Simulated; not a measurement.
# Se2CrK, a composed functional: a self-consistent calculation at fixed positions

Program: an electronic-structure code (development build), plane waves with its own PAW datasets. The cell is strained, with displaced atoms. It was generated, and needn't be a real material.

## Input

Lengths are in Å, energies in eV and positions fractional. Keys for the starting density, mixing and convergence are left out.

```yaml
crystal:
  lattice:
    - [-0.003201, 3.768313, 0.008411]
    - [3.281949, -1.886929, -0.017088]
    - [-1.064554, 1.868722, -7.325899]
  atoms:
    - { symbol: Se, position: [0.665674, 0.697118, 0.220253] }
    - { symbol: Se, position: [0.220065, 0.340503, 0.862654] }
    - { symbol: Cr, position: [0.479336, 0.965824, 0.983692], spin: 3.0 }
    - { symbol: K, position: [0.062898, 0.512676, 0.491587] }
kpoints:
  mp_grid: { grid: [6, 6, 3], shift: [0, 0, 0] }
magnetization:
  spin_polarized: true
scf:
  occupations: { method: gaussian, width: 0.1292 }
hamiltonian:
  pseudopotentials: { kind: paw }
  xc:
    exchange: pbe
    correlation: pbe
    exx: { coeff: 0.193, omega: 0.159 }
basis:
  ecutwfc: 420
```

## Result

- Free energy: -15857.7853 eV per cell, -3964.4463 eV per atom (its zero depends on the PAW datasets)
- Energy extrapolated to zero smearing: -15857.7853 eV per cell
- Valence electrons: 55
- k-points at the start of the run: 56
- Spin: collinear
- Total spin moment of the cell: about 3.0 μB

Electrons near each atom are the smooth valence density's integral over a sphere (radii in Å: Se 1.40, Cr 1.40, K 1.40). The spheres may overlap, only waves up to 11 Å⁻¹ are summed, and the values aren't ionic charges. The spin moments are the program's own, from other spheres that don't overlap.

| Atom | Electrons | Spin moment, μB |
|---|---|---|
| Se 1 | 15.12 | -0.14 |
| Se 2 | 15.45 | -0.07 |
| Cr 3 | 13.45 | 2.68 |
| K 4 | 7.97 | -0.01 |

Long-wave Fourier components of the smooth valence density, as its integral over the cell times exp(-iG·r), in electrons:

| h k l | d, Å | Re | Im |
|---|---|---|---|
| 0 0 1 | 7.334 | 17.4 | -2.50 |
| 0 0 2 | 3.667 | 2.59 | 10.4 |
| 0 1 0 | 3.248 | -5.77 | 3.70 |
| 1 -1 1 | 3.231 | -0.84 | -0.75 |
| 1 0 0 | 3.230 | -8.36 | -4.73 |
| 1 -1 0 | 3.141 | 4.66 | 12.4 |
| 0 1 -1 | 3.137 | -7.53 | -2.77 |
| 1 0 1 | 3.130 | 3.97 | 1.33 |
| 0 1 1 | 2.827 | 25.5 | -2.19 |
| 1 0 -1 | 2.808 | -29.6 | -9.86 |
| 1 -1 2 | 2.801 | -30.5 | 0.68 |
| 1 -1 -1 | 2.635 | 5.55 | 8.94 |
| 1 0 2 | 2.622 | 13.3 | -6.87 |
| 0 1 -2 | 2.620 | -3.62 | -2.43 |

This state isn't known to be the ground state.
